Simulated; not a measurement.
# S2KEu, PBE +U with spin-orbit coupling: a self-consistent calculation at fixed positions

Program: an electronic-structure code (development build), plane waves with its own PAW datasets. The cell is a crystal's, with a point defect. It was generated, and needn't be a real material.

## Input

Lengths are in Å, energies in eV and positions fractional. Keys for the starting density, mixing and convergence are left out.

```yaml
crystal:
  lattice:
    - [4.249378, -0.003747, 0.011651]
    - [-2.127934, 3.697155, 0.029307]
    - [-2.105091, 1.305638, 7.491192]
  atoms:
    - { symbol: S, position: [0.485564, 0.464849, 0.487392] }
    - { symbol: K, position: [0.001744, 0.005911, 0.995798] }
    - { symbol: Eu, position: [0.257381, 0.77146, 0.709845], spin: 7, spin_axis: [1.0, -0.00088, 0.00274] }
    - { symbol: S, position: [0.767013, 0.247792, 0.302438] }
kpoints:
  mp_grid: { grid: [5, 5, 3], shift: [0.5, 0.0, 0.0] }
magnetization:
  noncollinear: true
  spin_orbit: true
scf:
  occupations: { method: fermi_dirac }
hamiltonian:
  pseudopotentials: { kind: paw_fr }
  xc: pbe
  hubbard:
    projectors: all-electron-ortho-atomic
    sites: [{ species: Eu, l: f, u_eff: 4.91 }]
basis:
  ecutwfc: 420
```

## Result

- Free energy: -12117.2262 eV per cell, -3029.3066 eV per atom (its zero depends on the PAW datasets)
- Energy extrapolated to zero smearing: -12117.1595 eV per cell
- Valence electrons: 38
- k-points at the start of the run: 75
- Spin: spinor wavefunctions
- Total spin moment of the cell: about (6.5, 0.3, -0.5) μB

Electrons near each atom are the smooth valence density's integral over a sphere (radii in Å: S 1.32, K 1.40, Eu 1.40). The spheres may overlap, only waves up to 11 Å⁻¹ are summed, and the values aren't ionic charges. The spin moments are the program's own, under a smooth weight round each atom that overlaps its neighbours', so an atom can show some of a neighbour's spin and they needn't add up to the total.

| Atom | Electrons | Spin moment (x, y, z), μB |
|---|---|---|
| S 1 | 5.13 | -0.20, 0.06, -0.10 |
| K 2 | 7.88 | 0.03, 0.00, 0.00 |
| Eu 3 | 14.88 | 6.52, 0.02, -0.02 |
| S 4 | 5.01 | -0.30, 0.12, -0.20 |

Eigenvalues of the Hubbard occupation matrices (spin and orbital together):

- Eu 3 4f: 0.00 0.00 0.00 0.00 0.00 0.00 0.00 0.99 0.99 0.99 0.99 0.99 0.99 1.00

Long-wave Fourier components of the smooth valence density, as its integral over the cell times exp(-iG·r), in electrons:

| h k l | d, Å | Re | Im |
|---|---|---|---|
| 0 0 1 | 7.484 | -2.98 | 9.29 |
| 0 0 2 | 3.742 | -3.59 | -2.75 |
| 1 -1 -1 | 3.641 | 4.94 | 8.39 |
| 1 0 0 | 3.641 | 2.17 | -8.16 |
| 0 1 0 | 3.635 | 3.95 | 6.68 |
| 0 1 1 | 3.530 | -5.23 | 0.53 |
| 1 -1 0 | 3.498 | -5.31 | -1.02 |
| 1 0 -1 | 3.483 | -4.75 | 2.48 |
| 1 0 1 | 3.098 | 20.3 | 1.40 |
| 1 -1 -2 | 3.088 | 19.4 | -3.51 |
| 0 1 -1 | 3.059 | 19.4 | -2.73 |
| 0 1 2 | 2.880 | 7.41 | -7.69 |
| 1 -1 1 | 2.843 | 6.54 | -6.29 |
| 1 0 -2 | 2.827 | 8.47 | 5.76 |

This state isn't known to be the ground state.
